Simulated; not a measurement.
# O4S2Sc4, PBE: a self-consistent calculation at fixed positions

Program: an electronic-structure code (development build), plane waves with its own PAW datasets. The cell matches entry 1537470 of the Crystallography Open Database, at 1.022 times its volume per atom.

## Input

Lengths are in Å, energies in eV and positions fractional. Keys for the starting density, mixing and convergence are left out.

```yaml
crystal:
  lattice:
    - [1.772699, 3.070401, 0.0]
    - [-1.772699, 3.070401, 0.0]
    - [0.0, 0.0, 12.610758]
  atoms:
    - { symbol: O, position: [0.3333, 0.3334, 0.0661] }
    - { symbol: O, position: [0.6666, 0.6667, 0.5661] }
    - { symbol: O, position: [0.3333, 0.3334, 0.4339] }
    - { symbol: O, position: [0.6667, 0.6667, 0.9339] }
    - { symbol: S, position: [0.0, 0.0, 0.25] }
    - { symbol: S, position: [0.0, 0.0, 0.75] }
    - { symbol: Sc, position: [0.3333, 0.3334, 0.89298] }
    - { symbol: Sc, position: [0.6666, 0.6667, 0.39298] }
    - { symbol: Sc, position: [0.3333, 0.3334, 0.60702] }
    - { symbol: Sc, position: [0.6667, 0.6667, 0.10702] }
kpoints:
  mp_grid: { grid: [6, 6, 2], shift: [0.0, 0.0, 0.0] }
magnetization:
  spin_polarized: false
scf:
  occupations: { method: fermi_dirac }
  lower_state_search: "off"
hamiltonian:
  pseudopotentials: { kind: paw }
  xc: pbe
basis:
  ecutwfc: 420
```

## Result

- Free energy: -12637.5667 eV per cell, -1263.7567 eV per atom (its zero depends on the PAW datasets)
- Energy extrapolated to zero smearing: -12637.5667 eV per cell
- Valence electrons: 80
- k-points at the start of the run: 26
- Spin: not polarised

Electrons near each atom are the smooth valence density's integral over a sphere (radii in Å: O 0.95, S 1.32, Sc 1.40). The spheres may overlap, only waves up to 11 Å⁻¹ are summed, and the values aren't ionic charges.

| Atom | Electrons |
|---|---|
| O 1 | 5.74 |
| O 2 | 5.74 |
| O 3 | 5.74 |
| O 4 | 5.74 |
| S 5 | 5.46 |
| S 6 | 5.46 |
| Sc 7 | 9.82 |
| Sc 8 | 9.82 |
| Sc 9 | 9.82 |
| Sc 10 | 9.82 |

Long-wave Fourier components of the smooth valence density, as its integral over the cell times exp(-iG·r), in electrons:

| h k l | d, Å | Re | Im |
|---|---|---|---|
| 0 0 2 | 6.305 | 13.5 | 0.00 |
| 0 0 4 | 3.153 | -19.3 | 0.00 |
| 0 1 0 | 3.070 | -16.6 | 0.01 |
| 1 1 0 | 3.070 | -16.6 | 0.00 |
| 1 0 0 | 3.070 | -16.6 | 0.00 |
| 0 1 1 | 2.983 | 7.17 | 0.00 |
| 0 1 -1 | 2.983 | -7.17 | 0.00 |
| 1 1 1 | 2.983 | -7.17 | 0.00 |
| 1 1 -1 | 2.983 | 7.16 | 0.00 |
| 1 0 1 | 2.983 | 7.17 | 0.00 |
| 1 0 -1 | 2.983 | -7.16 | 0.00 |
| 0 1 2 | 2.760 | -13.1 | 0.00 |
| 0 1 -2 | 2.760 | -13.1 | 0.00 |
| 1 1 2 | 2.760 | -13.1 | 0.00 |

This state isn't known to be the ground state.
